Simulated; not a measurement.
# NiYb, PBE: a self-consistent calculation at fixed positions

Program: an electronic-structure code (development build), plane waves with its own PAW datasets. The cell is a known structure type with other elements put in, then strained and with its atoms displaced. It was generated, and needn't be a real material.

## Input

Lengths are in Å, energies in eV and positions fractional. Keys for the starting density, mixing and convergence are left out.

```yaml
crystal:
  lattice:
    - [3.274702, 0.046269, 0.036803]
    - [0.046269, 3.280366, 0.016976]
    - [0.036803, 0.016976, 3.225086]
  atoms:
    - { symbol: Ni, position: [0.052973, 0.968786, 0.036297] }
    - { symbol: Yb, position: [0.479629, 0.446241, 0.494091] }
kpoints:
  mp_grid: { grid: [6, 6, 6], shift: [0.0, 0.5, 0.0] }
magnetization:
  spin_polarized: false
scf:
  occupations: { method: gaussian, width: 0.2049 }
  lower_state_search: "off"
hamiltonian:
  pseudopotentials: { kind: paw }
  xc: pbe
basis:
  ecutwfc: 420
```

## Result

- Free energy: -19634.8744 eV per cell, -9817.4372 eV per atom (its zero depends on the PAW datasets)
- Energy extrapolated to zero smearing: -19634.8285 eV per cell
- Valence electrons: 42
- k-points at the start of the run: 108
- Spin: not polarised

Electrons near each atom are the smooth valence density's integral over a sphere (radii in Å: Ni 1.38, Yb 1.40). The spheres may overlap, only waves up to 11 Å⁻¹ are summed, and the values aren't ionic charges.

| Atom | Electrons |
|---|---|
| Ni 1 | 17.62 |
| Yb 2 | 22.30 |

Long-wave Fourier components of the smooth valence density, as its integral over the cell times exp(-iG·r), in electrons:

| h k l | d, Å | Re | Im |
|---|---|---|---|
| 0 1 0 | 3.279 | -2.33 | -2.96 |
| 1 0 0 | 3.273 | -3.70 | -6.87 |
| 0 0 1 | 3.224 | -3.36 | -3.84 |
| 1 1 0 | 2.350 | 24.0 | 4.58 |
| 1 0 1 | 2.323 | 23.4 | -4.00 |
| 0 1 1 | 2.311 | 24.4 | 4.61 |
| 0 1 -1 | 2.288 | 23.5 | 8.78 |
| 1 -1 0 | 2.285 | 23.2 | -8.66 |
| 1 0 -1 | 2.272 | 24.8 | 0.01 |
| 1 1 1 | 1.920 | -0.56 | -9.07 |
| 1 1 -1 | 1.878 | -0.24 | -3.70 |
| 1 -1 1 | 1.872 | -3.71 | -4.86 |
| 1 -1 -1 | 1.857 | -1.26 | -0.23 |
| 0 2 0 | 1.640 | 15.2 | 9.05 |

This state isn't known to be the ground state.
